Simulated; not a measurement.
# O7SrAl2Ni2, a composed functional +U: a self-consistent calculation at fixed positions

Program: an electronic-structure code (development build), plane waves with its own PAW datasets. The cell is a known structure type with other elements put in, at an estimated volume. It was generated, and needn't be a real material.

## Input

Lengths are in Å, energies in eV and positions fractional. Keys for the starting density, mixing and convergence are left out.

```yaml
crystal:
  lattice:
    - [2.538651, 4.397066, 0.0]
    - [-2.538651, 4.397066, 0.0]
    - [0.0, -2.931374, 8.260748]
  atoms:
    - { symbol: O, position: [0.5, 0.4999, 0.4999] }
    - { symbol: O, position: [0.3205, 0.9572, 0.7927] }
    - { symbol: O, position: [0.515, 0.3205, 0.7927] }
    - { symbol: O, position: [0.9572, 0.515, 0.7927] }
    - { symbol: O, position: [0.485, 0.0428, 0.2073] }
    - { symbol: O, position: [0.0428, 0.6795, 0.2073] }
    - { symbol: O, position: [0.6795, 0.485, 0.2073] }
    - { symbol: Sr, position: [0.0, 0.0, 0.0] }
    - { symbol: Al, position: [0.5704, 0.5703, 0.7111] }
    - { symbol: Al, position: [0.4296, 0.4297, 0.2889] }
    - { symbol: Ni, position: [0.7353, 0.7352, 0.2058] }
    - { symbol: Ni, position: [0.2647, 0.2648, 0.7942] }
kpoints:
  mp_grid: { grid: [4, 4, 2], shift: [0.5, 0.5, 0.0] }
magnetization:
  spin_polarized: false
scf:
  occupations: { method: fermi_dirac, width: 0.0166 }
  lower_state_search: "off"
hamiltonian:
  pseudopotentials: { kind: paw }
  xc: { exchange: r2scan, correlation: pbesol }
  hubbard:
    projectors: all-electron-ortho-atomic
    sites: [{ species: Ni, l: d, u_eff: 5.93 }]
basis:
  ecutwfc: 500
```

## Result

- Free energy: -20322.3314 eV per cell, -1693.5276 eV per atom (its zero depends on the PAW datasets)
- Energy extrapolated to zero smearing: -20322.3314 eV per cell
- Valence electrons: 94
- k-points at the start of the run: 16
- Spin: not polarised

Electrons near each atom are the smooth valence density's integral over a sphere (radii in Å: O 0.95, Sr 1.40, Al 1.40, Ni 1.38). The spheres may overlap, only waves up to 11 Å⁻¹ are summed, and the values aren't ionic charges.

| Atom | Electrons |
|---|---|
| O 1 | 5.85 |
| O 2 | 6.23 |
| O 3 | 6.24 |
| O 4 | 6.23 |
| O 5 | 6.22 |
| O 6 | 6.24 |
| O 7 | 6.24 |
| Sr 8 | 7.94 |
| Al 9 | 4.13 |
| Al 10 | 4.13 |
| Ni 11 | 23.04 |
| Ni 12 | 23.04 |

Eigenvalues of the Hubbard occupation matrices (for one spin):

- Ni 11 3d: 0.47 0.77 0.93 0.99 0.99
- Ni 12 3d: 0.47 0.77 0.93 0.99 0.99

Long-wave Fourier components of the smooth valence density, as its integral over the cell times exp(-iG·r), in electrons:

| h k l | d, Å | Re | Im |
|---|---|---|---|
| 0 0 1 | 8.261 | 20.2 | 0.00 |
| 1 0 0 | 4.330 | -8.90 | 0.00 |
| 0 1 0 | 4.330 | -8.92 | 0.00 |
| 1 1 -1 | 4.329 | -8.95 | 0.00 |
| 1 0 -1 | 4.144 | -23.6 | -0.02 |
| 0 1 -1 | 4.144 | -23.6 | 0.02 |
| 1 1 0 | 4.144 | -23.6 | 0.00 |
| 0 0 2 | 4.130 | -42.7 | 0.01 |
| 1 0 1 | 3.586 | 41.3 | 0.03 |
| 0 1 1 | 3.586 | 41.3 | -0.02 |
| 1 1 -2 | 3.586 | 41.2 | 0.00 |
| 1 0 -2 | 3.289 | -10.5 | 0.00 |
| 0 1 -2 | 3.289 | -10.4 | 0.01 |
| 1 1 1 | 3.289 | -10.4 | -0.01 |

This state isn't known to be the ground state.
